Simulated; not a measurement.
# Co2TiMn, a composed functional: a self-consistent calculation at fixed positions

Program: an electronic-structure code (development build), plane waves with its own PAW datasets. The cell is a known structure type with other elements put in, at an estimated volume. It was generated, and needn't be a real material.

## Input

Lengths are in Å, energies in eV and positions fractional. Keys for the starting density, mixing and convergence are left out.

```yaml
crystal:
  lattice:
    - [0.0, 2.78418059, 2.78418059]
    - [2.78418059, 0.0, 2.78418059]
    - [2.78418059, 2.78418059, 0.0]
  atoms:
    - { symbol: Co, position: [0.25, 0.25, 0.25], spin: 2.1 }
    - { symbol: Co, position: [0.75, 0.75, 0.75], spin: 2.1 }
    - { symbol: Ti, position: [0.5, 0.5, 0.5], spin: 0.7 }
    - { symbol: Mn, position: [0.0, 0.0, 0.0], spin: 3.15 }
  symmetry: { detect: false, time_reversal: true }
kpoints:
  mp_grid: { grid: [3, 3, 3], shift: [0, 0, 0] }
magnetization:
  spin_polarized: true
scf:
  occupations: { method: fermi_dirac }
hamiltonian:
  pseudopotentials: { kind: paw }
  xc: { preset: r2scan0, exx: 0.176 }
basis:
  ecutwfc: 500
```

## Result

The hybrid ran on the mesh above. Its free energy and density were then corrected to a 6×6×6 mesh, by adding the change that an r2SCAN run showed between the two meshes.

- Free energy: -16666.2146 eV per cell, -4166.5536 eV per atom (its zero depends on the PAW datasets)
- Valence electrons: 61
- k-points at the start of the run: 14
- Spin: collinear
- Total spin moment of the cell: about 5.0 μB

Electrons near each atom are the smooth valence density's integral over a sphere (radii in Å: Co 1.39, Ti 1.40, Mn 1.40). The spheres may overlap, only waves up to 11 Å⁻¹ are summed, and the values aren't ionic charges. The spin moments are the program's own, from other spheres that don't overlap.

| Atom | Electrons | Spin moment, μB |
|---|---|---|
| Co 1 | 17.34 | 1.51 |
| Co 2 | 17.34 | 1.51 |
| Ti 3 | 11.56 | -0.73 |
| Mn 4 | 15.07 | 3.43 |

Long-wave Fourier components of the smooth valence density, as its integral over the cell times exp(-iG·r), in electrons:

| h k l | d, Å | Re | Im |
|---|---|---|---|
| 0 0 1 | 3.215 | 3.17 | 0.00 |
| 0 1 0 | 3.215 | 3.17 | 0.00 |
| 1 0 0 | 3.215 | 3.17 | 0.00 |
| 1 1 1 | 3.215 | 3.17 | 0.00 |
| 0 1 1 | 2.784 | -7.55 | 0.00 |
| 1 0 1 | 2.784 | -7.54 | 0.00 |
| 1 1 0 | 2.784 | -7.55 | 0.00 |
| 0 1 -1 | 1.969 | 30.8 | 0.00 |
| 1 0 -1 | 1.969 | 30.8 | 0.00 |
| 1 1 2 | 1.969 | 30.8 | 0.00 |
| 1 -1 0 | 1.969 | 30.8 | 0.00 |
| 1 2 1 | 1.969 | 30.8 | 0.00 |
| 2 1 1 | 1.969 | 30.8 | 0.00 |
| 0 1 2 | 1.679 | 2.44 | 0.00 |

This state isn't known to be the ground state.
